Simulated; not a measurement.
# Cu2F4, r2SCAN +U: a self-consistent calculation at fixed positions

Program: an electronic-structure code (development build), plane waves with its own PAW datasets. The cell matches entry 9009094 of the Crystallography Open Database, at 1.002 times its volume per atom.

## Input

Lengths are in Å, energies in eV and positions fractional. Keys for the starting density, mixing and convergence are left out.

```yaml
crystal:
  lattice:
    - [4.59378506, 0.0, 0.0]
    - [0.0, 4.54374383, 0.0]
    - [-0.38593799, 0.0, 3.30024925]
  atoms:
    - { symbol: Cu, position: [0.0, 0.0, 0.0], spin: 1.0 }
    - { symbol: Cu, position: [0.5, 0.5, 0.5], spin: -1.0 }
    - { symbol: F, position: [0.3, 0.3, 0.044], spin: 0.0 }
    - { symbol: F, position: [0.2, 0.8, 0.456], spin: 0.0 }
    - { symbol: F, position: [0.7, 0.7, 0.956], spin: 0.0 }
    - { symbol: F, position: [0.8, 0.2, 0.544], spin: 0.0 }
kpoints:
  mp_grid: { grid: [4, 4, 5], shift: [0.5, 0.0, 0.5] }
magnetization:
  spin_polarized: true
scf:
  occupations: { method: fermi_dirac }
hamiltonian:
  pseudopotentials: { kind: paw }
  xc: r2scan
  hubbard: { projectors: atomic, sites: [{ species: Cu, l: d, u_eff: 3.23 }] }
basis:
  ecutwfc: 500
```

## Result

- Free energy: -16499.9776 eV per cell, -2749.9963 eV per atom (its zero depends on the PAW datasets)
- Energy extrapolated to zero smearing: -16499.9776 eV per cell
- Valence electrons: 66
- k-points at the start of the run: 40
- Spin: collinear
- Total spin moment of the cell: about 0.0 μB

Electrons near each atom are the smooth valence density's integral over a sphere (radii in Å: Cu 1.40, F 0.96). The spheres may overlap, only waves up to 11 Å⁻¹ are summed, and the values aren't ionic charges. The spin moments are the program's own, from other spheres that don't overlap.

| Atom | Electrons | Spin moment, μB |
|---|---|---|
| Cu 1 | 18.81 | 0.79 |
| Cu 2 | 18.81 | -0.79 |
| F 3 | 6.76 | 0.00 |
| F 4 | 6.76 | 0.00 |
| F 5 | 6.76 | 0.00 |
| F 6 | 6.76 | 0.00 |

Long-wave Fourier components of the smooth valence density, as its integral over the cell times exp(-iG·r), in electrons:

| h k l | d, Å | Re | Im |
|---|---|---|---|
| 1 1 0 | 3.220 | 31.7 | 0.00 |
| 1 -1 0 | 3.220 | 31.7 | 0.00 |
| 1 0 -1 | 2.835 | 27.2 | 0.00 |
| 0 1 1 | 2.670 | 21.1 | 0.00 |
| 0 1 -1 | 2.670 | 21.1 | 0.00 |
| 1 0 1 | 2.538 | 15.6 | 0.00 |
| 1 1 -1 | 2.405 | -18.0 | 0.00 |
| 1 -1 -1 | 2.405 | 18.0 | 0.00 |
| 2 0 0 | 2.281 | 10.3 | 0.00 |
| 0 2 0 | 2.272 | 10.3 | 0.00 |
| 1 1 1 | 2.216 | -14.0 | 0.00 |
| 1 -1 1 | 2.216 | 14.0 | 0.00 |
| 2 1 0 | 2.039 | 9.21 | 0.00 |
| 2 -1 0 | 2.039 | -9.21 | 0.00 |

This state isn't known to be the ground state.
